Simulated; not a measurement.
# PdCd, a composed functional: a self-consistent calculation at fixed positions

Program: an electronic-structure code (development build), plane waves with its own PAW datasets. The cell is a known structure type with other elements put in, at an estimated volume. It was generated, and needn't be a real material.

## Input

Lengths are in Å, energies in eV and positions fractional. Keys for the starting density, mixing and convergence are left out.

```yaml
crystal:
  lattice:
    - [3.219037, 0.0, 0.0]
    - [0.0, 3.219037, 0.0]
    - [0.0, 0.0, 3.219037]
  atoms:
    - { symbol: Pd, position: [0.0, 0.0, 0.0] }
    - { symbol: Cd, position: [0.5, 0.5, 0.5] }
kpoints:
  mp_grid: { grid: [4, 4, 4], shift: [0, 0, 0] }
magnetization:
  spin_polarized: false
scf:
  occupations: { method: cold, width: 0.1406 }
hamiltonian:
  pseudopotentials: { kind: paw }
  xc: { preset: r2scan0, exx: 0.387 }
basis:
  ecutwfc: 500
```

## Result

The hybrid ran on the mesh above. Its free energy and density were then corrected to a 6×6×6 mesh, by adding the change that an r2SCAN run showed between the two meshes.

- Free energy: -15252.8558 eV per cell, -7626.4279 eV per atom (its zero depends on the PAW datasets)
- Valence electrons: 38
- k-points at the start of the run: 10
- Spin: not polarised

Electrons near each atom are the smooth valence density's integral over a sphere (radii in Å: Pd 1.40, Cd 1.40). The spheres may overlap, only waves up to 11 Å⁻¹ are summed, and the values aren't ionic charges.

| Atom | Electrons |
|---|---|
| Pd 1 | 17.41 |
| Cd 2 | 18.87 |

Long-wave Fourier components of the smooth valence density, as its integral over the cell times exp(-iG·r), in electrons:

| h k l | d, Å | Re | Im |
|---|---|---|---|
| 0 0 1 | 3.219 | -1.71 | 0.00 |
| 0 1 0 | 3.219 | -1.71 | 0.00 |
| 1 0 0 | 3.219 | -1.71 | 0.00 |
| 0 1 1 | 2.276 | 19.6 | 0.00 |
| 0 1 -1 | 2.276 | 19.6 | 0.00 |
| 1 0 1 | 2.276 | 19.6 | 0.00 |
| 1 0 -1 | 2.276 | 19.6 | 0.00 |
| 1 1 0 | 2.276 | 19.6 | 0.00 |
| 1 -1 0 | 2.276 | 19.6 | 0.00 |
| 1 1 1 | 1.859 | -1.82 | 0.00 |
| 1 1 -1 | 1.859 | -1.82 | 0.00 |
| 1 -1 1 | 1.859 | -1.82 | 0.00 |
| 1 -1 -1 | 1.859 | -1.82 | 0.00 |
| 0 0 2 | 1.609 | 11.7 | 0.00 |

This state isn't known to be the ground state.
